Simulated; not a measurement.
# Bi4Pr2Ni2, PBE: a self-consistent calculation at fixed positions

Program: an electronic-structure code (development build), plane waves with its own PAW datasets. The cell is a known structure type with other elements put in, then strained and with its atoms displaced. It was generated, and needn't be a real material.

## Input

Lengths are in Å, energies in eV and positions fractional. Keys for the starting density, mixing and convergence are left out.

```yaml
crystal:
  lattice:
    - [4.415351, -0.013509, -0.001765]
    - [-0.013509, 4.469473, 0.028658]
    - [-0.003782, 0.061396, 9.574147]
  atoms:
    - { symbol: Bi, position: [0.294016, 0.236182, 0.826037] }
    - { symbol: Bi, position: [0.710655, 0.716405, 0.189317] }
    - { symbol: Pr, position: [0.744202, 0.764821, 0.754775] }
    - { symbol: Pr, position: [0.225153, 0.196385, 0.233669] }
    - { symbol: Bi, position: [0.775739, 0.217496, 0.488988] }
    - { symbol: Bi, position: [0.299372, 0.76526, 0.486584] }
    - { symbol: Ni, position: [0.771593, 0.252792, 0.970267] }
    - { symbol: Ni, position: [0.214884, 0.768105, 0.005051] }
kpoints:
  mp_grid: { grid: [4, 4, 2], shift: [0.0, 0.0, 0.5] }
magnetization:
  spin_polarized: false
scf:
  occupations: { method: fermi_dirac }
  lower_state_search: "off"
hamiltonian:
  pseudopotentials: { kind: paw }
  xc: pbe
basis:
  ecutwfc: 420
```

## Result

- Free energy: -75136.5025 eV per cell, -9392.0628 eV per atom (its zero depends on the PAW datasets)
- Energy extrapolated to zero smearing: -75136.1015 eV per cell
- Valence electrons: 122
- k-points at the start of the run: 16
- Spin: not polarised

Electrons near each atom are the smooth valence density's integral over a sphere (radii in Å: Bi 1.40, Pr 1.40, Ni 1.38). The spheres may overlap, only waves up to 11 Å⁻¹ are summed, and the values aren't ionic charges.

| Atom | Electrons |
|---|---|
| Bi 1 | 13.07 |
| Bi 2 | 12.97 |
| Pr 3 | 10.50 |
| Pr 4 | 10.53 |
| Bi 5 | 12.98 |
| Bi 6 | 12.99 |
| Ni 7 | 17.49 |
| Ni 8 | 17.41 |

Long-wave Fourier components of the smooth valence density, as its integral over the cell times exp(-iG·r), in electrons:

| h k l | d, Å | Re | Im |
|---|---|---|---|
| 0 0 1 | 9.574 | 20.0 | 0.05 |
| 0 0 2 | 4.787 | 20.7 | 8.43 |
| 0 1 0 | 4.469 | 7.12 | 0.30 |
| 1 0 0 | 4.415 | -0.63 | 0.78 |
| 0 1 1 | 4.070 | 5.00 | -0.88 |
| 0 1 -1 | 4.030 | -8.36 | -2.04 |
| 1 0 -1 | 4.011 | 5.73 | -0.48 |
| 1 0 1 | 4.008 | 3.75 | -3.02 |
| 0 1 2 | 3.288 | 19.3 | 1.07 |
| 1 0 -2 | 3.247 | 0.80 | -1.45 |
| 0 1 -2 | 3.246 | -14.9 | -2.24 |
| 1 0 2 | 3.244 | 10.9 | -2.19 |
| 0 0 3 | 3.191 | -8.95 | 4.42 |
| 1 -1 0 | 3.151 | -15.1 | -1.13 |

This state isn't known to be the ground state.
